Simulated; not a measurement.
# SnScNi2, a composed functional: a self-consistent calculation at fixed positions

Program: an electronic-structure code (development build), plane waves with its own PAW datasets. The cell is a known structure type with other elements put in, at an estimated volume. It was generated, and needn't be a real material.

## Input

Lengths are in Å, energies in eV and positions fractional. Keys for the starting density, mixing and convergence are left out.

```yaml
crystal:
  lattice:
    - [0.0, 3.178203, 3.178203]
    - [3.178203, 0.0, 3.178203]
    - [3.178203, 3.178203, 0.0]
  atoms:
    - { symbol: Sn, position: [0.5, 0.5, 0.5] }
    - { symbol: Sc, position: [0.0, 0.0, 0.0] }
    - { symbol: Ni, position: [0.25, 0.25, 0.25] }
    - { symbol: Ni, position: [0.75, 0.75, 0.75] }
kpoints:
  mp_grid: { grid: [5, 5, 5], shift: [0.0, 0.0, 0.0] }
magnetization:
  spin_polarized: false
scf:
  occupations: { method: fermi_dirac, width: 0.0214 }
  lower_state_search: "off"
hamiltonian:
  pseudopotentials: { kind: paw }
  xc: { exchange: { rpw86: 0.23, rpbe: 0.77 }, correlation: vwn5 }
basis:
  ecutwfc: 420
```

## Result

- Free energy: -20028.5741 eV per cell, -5007.1435 eV per atom (its zero depends on the PAW datasets)
- Energy extrapolated to zero smearing: -20028.5718 eV per cell
- Valence electrons: 61
- k-points at the start of the run: 10
- Spin: not polarised

Electrons near each atom are the smooth valence density's integral over a sphere (radii in Å: Sn 1.40, Sc 1.40, Ni 1.38). The spheres may overlap, only waves up to 11 Å⁻¹ are summed, and the values aren't ionic charges.

| Atom | Electrons |
|---|---|
| Sn 1 | 12.42 |
| Sc 2 | 9.66 |
| Ni 3 | 17.67 |
| Ni 4 | 17.67 |

Long-wave Fourier components of the smooth valence density, as its integral over the cell times exp(-iG·r), in electrons:

| h k l | d, Å | Re | Im |
|---|---|---|---|
| 0 0 1 | 3.670 | -2.14 | 0.00 |
| 0 1 0 | 3.670 | -2.14 | 0.00 |
| 1 0 0 | 3.670 | -2.14 | 0.00 |
| 1 1 1 | 3.670 | -2.14 | 0.00 |
| 0 1 1 | 3.178 | -12.9 | 0.00 |
| 1 0 1 | 3.178 | -12.9 | 0.00 |
| 1 1 0 | 3.178 | -12.9 | 0.00 |
| 1 2 1 | 2.247 | 33.8 | 0.00 |
| 2 1 1 | 2.247 | 33.8 | 0.00 |
| 0 1 -1 | 2.247 | 33.8 | 0.00 |
| 1 0 -1 | 2.247 | 33.8 | 0.00 |
| 1 1 2 | 2.247 | 33.8 | 0.00 |
| 1 -1 0 | 2.247 | 33.8 | 0.00 |
| 0 1 2 | 1.917 | -1.06 | 0.00 |

This state isn't known to be the ground state.
